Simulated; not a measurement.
# Nd4Au2P4O2, r2SCAN: a self-consistent calculation at fixed positions

Program: an electronic-structure code (development build), plane waves with its own PAW datasets. The cell is strained, with displaced atoms. It was generated, and needn't be a real material.

## Input

Lengths are in Å, energies in eV and positions fractional. Keys for the starting density, mixing and convergence are left out.

```yaml
crystal:
  lattice:
    - [-0.02463, 4.330655, 0.002768]
    - [7.631358, -2.209276, -0.002233]
    - [-1.022792, 2.166255, -7.697999]
  atoms:
    - { symbol: Nd, position: [0.106822, 0.944809, 0.686724] }
    - { symbol: Nd, position: [0.875517, 0.067629, 0.325032] }
    - { symbol: Nd, position: [0.150706, 0.633804, 0.27902] }
    - { symbol: Nd, position: [0.828933, 0.397702, 0.739467] }
    - { symbol: Au, position: [0.399697, 0.684224, 0.878999] }
    - { symbol: Au, position: [0.592334, 0.312016, 0.144566] }
    - { symbol: P, position: [0.120164, 0.27714, 0.973117] }
    - { symbol: P, position: [0.825109, 0.727385, 0.020042] }
    - { symbol: P, position: [0.569169, 0.656872, 0.535056] }
    - { symbol: P, position: [0.466195, 0.352409, 0.463306] }
    - { symbol: O, position: [0.250374, 0.924163, 0.366543] }
    - { symbol: O, position: [0.706611, 0.071113, 0.639932] }
kpoints:
  mp_grid: { grid: [5, 3, 3], shift: [0.0, 0.0, 0.5] }
magnetization:
  spin_polarized: false
scf:
  occupations: { method: fermi_dirac }
  lower_state_search: standard
hamiltonian:
  pseudopotentials: { kind: paw }
  xc: r2scan
basis:
  ecutwfc: 500
```

## Result

- Free energy: -59886.6154 eV per cell, -4990.5513 eV per atom (its zero depends on the PAW datasets)
- Energy extrapolated to zero smearing: -59885.9070 eV per cell
- Valence electrons: 126
- k-points at the start of the run: 23
- Spin: not polarised

Electrons near each atom are the smooth valence density's integral over a sphere (radii in Å: Nd 1.40, Au 1.40, P 1.39, O 0.95). The spheres may overlap, only waves up to 11 Å⁻¹ are summed, and the values aren't ionic charges.

| Atom | Electrons |
|---|---|
| Nd 1 | 11.43 |
| Nd 2 | 11.43 |
| Nd 3 | 11.54 |
| Nd 4 | 11.46 |
| Au 5 | 18.03 |
| Au 6 | 17.99 |
| P 7 | 4.53 |
| P 8 | 4.64 |
| P 9 | 4.57 |
| P 10 | 4.63 |
| O 11 | 5.69 |
| O 12 | 5.65 |

Long-wave Fourier components of the smooth valence density, as the integral over the cell of the density times exp(-iG·r), in electrons:

| h k l | d, Å | Re | Im |
|---|---|---|---|
| 0 0 1 | 7.699 | 2.94 | -0.88 |
| 0 1 0 | 7.554 | -4.96 | 1.03 |
| 0 1 -1 | 5.781 | -6.98 | 1.21 |
| 0 1 1 | 5.073 | -29.5 | 0.51 |
| 1 -1 1 | 4.066 | -11.6 | 3.74 |
| 1 0 0 | 4.045 | -4.53 | 1.80 |
| 1 -1 0 | 3.995 | -12.0 | -2.41 |
| 1 0 1 | 3.970 | -12.5 | -0.35 |
| 0 0 2 | 3.850 | -21.1 | 3.46 |
| 0 2 0 | 3.777 | -6.77 | -1.26 |
| 0 1 -2 | 3.626 | 22.0 | 4.38 |
| 0 2 -1 | 3.580 | -19.7 | -5.34 |
| 1 -1 2 | 3.296 | -10.8 | 4.37 |
| 1 0 -1 | 3.287 | -12.5 | -1.26 |

This state isn't known to be the ground state. Spin polarisation was switched off, and a magnetic state may lie much lower.
